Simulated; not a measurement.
# IrNb, r2SCAN: a self-consistent calculation at fixed positions

Program: an electronic-structure code (development build), plane waves with its own PAW datasets. The cell is a known structure type with other elements put in, then strained and with its atoms displaced. It was generated, and needn't be a real material.

## Input

Lengths are in Å, energies in eV and positions fractional. Keys for the starting density, mixing and convergence are left out.

```yaml
crystal:
  lattice:
    - [3.233987, 0.028823, -0.007485]
    - [0.028823, 3.21603, 0.002948]
    - [-0.007485, 0.002948, 3.204156]
  atoms:
    - { symbol: Ir, position: [0.583495, 0.531535, 0.561617] }
    - { symbol: Nb, position: [0.062822, 0.988763, 0.035349] }
kpoints:
  mp_grid: { grid: [6, 6, 6], shift: [0.5, 0.0, 0.0] }
magnetization:
  spin_polarized: false
scf:
  occupations: { method: fermi_dirac }
  lower_state_search: "off"
hamiltonian:
  pseudopotentials: { kind: paw }
  xc: r2scan
basis:
  ecutwfc: 500
```

## Result

- Free energy: -16512.8377 eV per cell, -8256.4189 eV per atom (its zero depends on the PAW datasets)
- Energy extrapolated to zero smearing: -16512.7913 eV per cell
- Valence electrons: 30
- k-points at the start of the run: 108
- Spin: not polarised

Electrons near each atom are the smooth valence density's integral over a sphere (radii in Å: Ir 1.40, Nb 1.40). The spheres may overlap, only waves up to 11 Å⁻¹ are summed, and the values aren't ionic charges.

| Atom | Electrons |
|---|---|
| Ir 1 | 16.13 |
| Nb 2 | 11.37 |

Long-wave Fourier components of the smooth valence density, as the integral over the cell of the density times exp(-iG·r), in electrons:

| h k l | d, Å | Re | Im |
|---|---|---|---|
| 1 0 0 | 3.234 | -2.52 | 2.58 |
| 0 1 0 | 3.216 | -3.20 | 2.67 |
| 0 0 1 | 3.204 | -2.77 | 2.45 |
| 1 1 0 | 2.301 | 9.81 | -6.23 |
| 1 0 -1 | 2.281 | 11.6 | -1.77 |
| 0 1 1 | 2.272 | 10.4 | -4.57 |
| 1 0 1 | 2.271 | 8.04 | -8.21 |
| 0 1 -1 | 2.268 | 11.3 | 2.63 |
| 1 -1 0 | 2.260 | 10.7 | -4.27 |
| 1 1 -1 | 1.871 | -1.44 | 1.29 |
| 1 1 1 | 1.867 | 0.57 | 2.72 |
| 1 -1 -1 | 1.851 | -1.74 | -1.05 |
| 1 -1 1 | 1.843 | -1.19 | 1.14 |
| 2 0 0 | 1.617 | 3.34 | -4.68 |

This state isn't known to be the ground state.
